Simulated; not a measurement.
# ScTiO3, HSE06: a self-consistent calculation at fixed positions

Program: an electronic-structure code (development build), plane waves with its own PAW datasets. The cell is a known structure type with other elements put in, at an estimated volume. It was generated, and needn't be a real material.

## Input

Lengths are in Å, energies in eV and positions fractional. Keys for the starting density, mixing and convergence are left out.

```yaml
crystal:
  lattice:
    - [3.6995868, 0.0, 0.0]
    - [0.0093594, 3.6995777, 0.0]
    - [0.0093594, 0.0093402, 3.69955851]
  atoms:
    - { symbol: Sc, position: [0.0, 0.0, 0.0] }
    - { symbol: Ti, position: [0.487, 0.487, 0.487], spin: 1.0 }
    - { symbol: O, position: [0.5092, 0.5092, 0.0189] }
    - { symbol: O, position: [0.0189, 0.5092, 0.5092] }
    - { symbol: O, position: [0.5092, 0.0189, 0.5092] }
kpoints:
  mp_grid: { grid: [5, 5, 5], shift: [0, 0, 0] }
magnetization:
  spin_polarized: true
scf:
  occupations: { method: gaussian, width: 0.0121 }
hamiltonian:
  pseudopotentials: { kind: paw }
  xc: hse06
basis:
  ecutwfc: 420
```

## Result

- Free energy: -6342.1266 eV per cell, -1268.4253 eV per atom (its zero depends on the PAW datasets)
- Energy extrapolated to zero smearing: -6342.1266 eV per cell
- Valence electrons: 41
- k-points at the start of the run: 19
- Spin: collinear
- Total spin moment of the cell: about -0.9 μB

Electrons near each atom are the smooth valence density's integral over a sphere (radii in Å: Sc 1.40, Ti 1.40, O 0.95). The spheres may overlap, only waves up to 11 Å⁻¹ are summed, and the values aren't ionic charges. The spin moments are the program's own, from other spheres that don't overlap.

| Atom | Electrons | Spin moment, μB |
|---|---|---|
| Sc 1 | 9.34 | -0.62 |
| Ti 2 | 13.58 | -0.03 |
| O 3 | 5.90 | 0.00 |
| O 4 | 5.89 | 0.00 |
| O 5 | 5.90 | 0.00 |

Long-wave Fourier components of the smooth valence density, as its integral over the cell times exp(-iG·r), in electrons:

| h k l | d, Å | Re | Im |
|---|---|---|---|
| 0 1 0 | 3.700 | -6.05 | -0.70 |
| 1 0 0 | 3.700 | -5.91 | -0.70 |
| 0 0 1 | 3.700 | -6.05 | -0.70 |
| 0 1 1 | 2.619 | 7.81 | 2.06 |
| 1 1 0 | 2.619 | 7.96 | 2.06 |
| 1 0 1 | 2.619 | 7.96 | 2.06 |
| 1 0 -1 | 2.613 | 7.94 | 0.00 |
| 1 -1 0 | 2.613 | 7.94 | 0.00 |
| 0 1 -1 | 2.613 | 7.78 | 0.00 |
| 1 1 1 | 2.141 | 9.24 | -3.65 |
| 1 1 -1 | 2.134 | 9.31 | -1.22 |
| 1 -1 -1 | 2.134 | 9.32 | 1.22 |
| 1 -1 1 | 2.134 | 9.31 | -1.22 |
| 0 2 0 | 1.850 | 16.0 | -0.61 |

This state isn't known to be the ground state. A hybrid can settle in a wrong state on a partly filled d or f shell, so these values are doubtful.
